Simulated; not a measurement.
# H4S2, r2SCAN: a self-consistent calculation at fixed positions

Program: an electronic-structure code (development build), plane waves with its own PAW datasets. The cell is a known structure type with other elements put in, at an estimated volume. It was generated, and needn't be a real material.

## Input

Lengths are in Å, energies in eV and positions fractional. Keys for the starting density, mixing and convergence are left out.

```yaml
crystal:
  lattice:
    - [4.808491, 0.0, 0.0]
    - [0.0, 4.808491, 0.0]
    - [0.0, 0.0, 3.215561]
  atoms:
    - { symbol: H, position: [0.306, 0.306, 0.0] }
    - { symbol: H, position: [0.194, 0.806, 0.5] }
    - { symbol: H, position: [0.694, 0.694, 0.0] }
    - { symbol: H, position: [0.806, 0.194, 0.5] }
    - { symbol: S, position: [0.0, 0.0, 0.0] }
    - { symbol: S, position: [0.5, 0.5, 0.5] }
kpoints:
  mp_grid: { grid: [4, 4, 6], shift: [0.5, 0.5, 0.0] }
magnetization:
  spin_polarized: false
scf:
  occupations: { method: cold, width: 0.0137 }
  lower_state_search: "off"
hamiltonian:
  pseudopotentials: { kind: paw }
  xc: r2scan
basis:
  ecutwfc: 500
```

## Result

- Free energy: -1870.4540 eV per cell, -311.7423 eV per atom (its zero depends on the PAW datasets)
- Energy extrapolated to zero smearing: -1870.4540 eV per cell
- Valence electrons: 16
- k-points at the start of the run: 12
- Spin: not polarised

Electrons near each atom are the smooth valence density's integral over a sphere (radii in Å: H 0.66, S 1.32). The spheres may overlap, only waves up to 11 Å⁻¹ are summed, and the values aren't ionic charges.

| Atom | Electrons |
|---|---|
| H 1 | 0.45 |
| H 2 | 0.45 |
| H 3 | 0.45 |
| H 4 | 0.45 |
| S 5 | 5.03 |
| S 6 | 5.03 |

Long-wave Fourier components of the smooth valence density, as the integral over the cell of the density times exp(-iG·r), in electrons:

| h k l | d, Å | Re | Im |
|---|---|---|---|
| 1 1 0 | 3.400 | 6.42 | 0.00 |
| 1 -1 0 | 3.400 | 6.42 | 0.00 |
| 0 1 1 | 2.673 | 3.36 | 0.00 |
| 0 1 -1 | 2.673 | 3.36 | 0.00 |
| 1 0 1 | 2.673 | 3.36 | 0.00 |
| 1 0 -1 | 2.673 | 3.36 | 0.00 |
| 0 2 0 | 2.404 | 1.74 | 0.00 |
| 2 0 0 | 2.404 | 1.74 | 0.00 |
| 1 1 1 | 2.336 | -1.42 | 0.00 |
| 1 1 -1 | 2.336 | -1.42 | 0.00 |
| 1 -1 1 | 2.336 | 1.42 | 0.00 |
| 1 -1 -1 | 2.336 | 1.42 | 0.00 |
| 1 2 0 | 2.150 | 0.87 | 0.00 |
| 1 -2 0 | 2.150 | -0.87 | 0.00 |

This state isn't known to be the ground state.
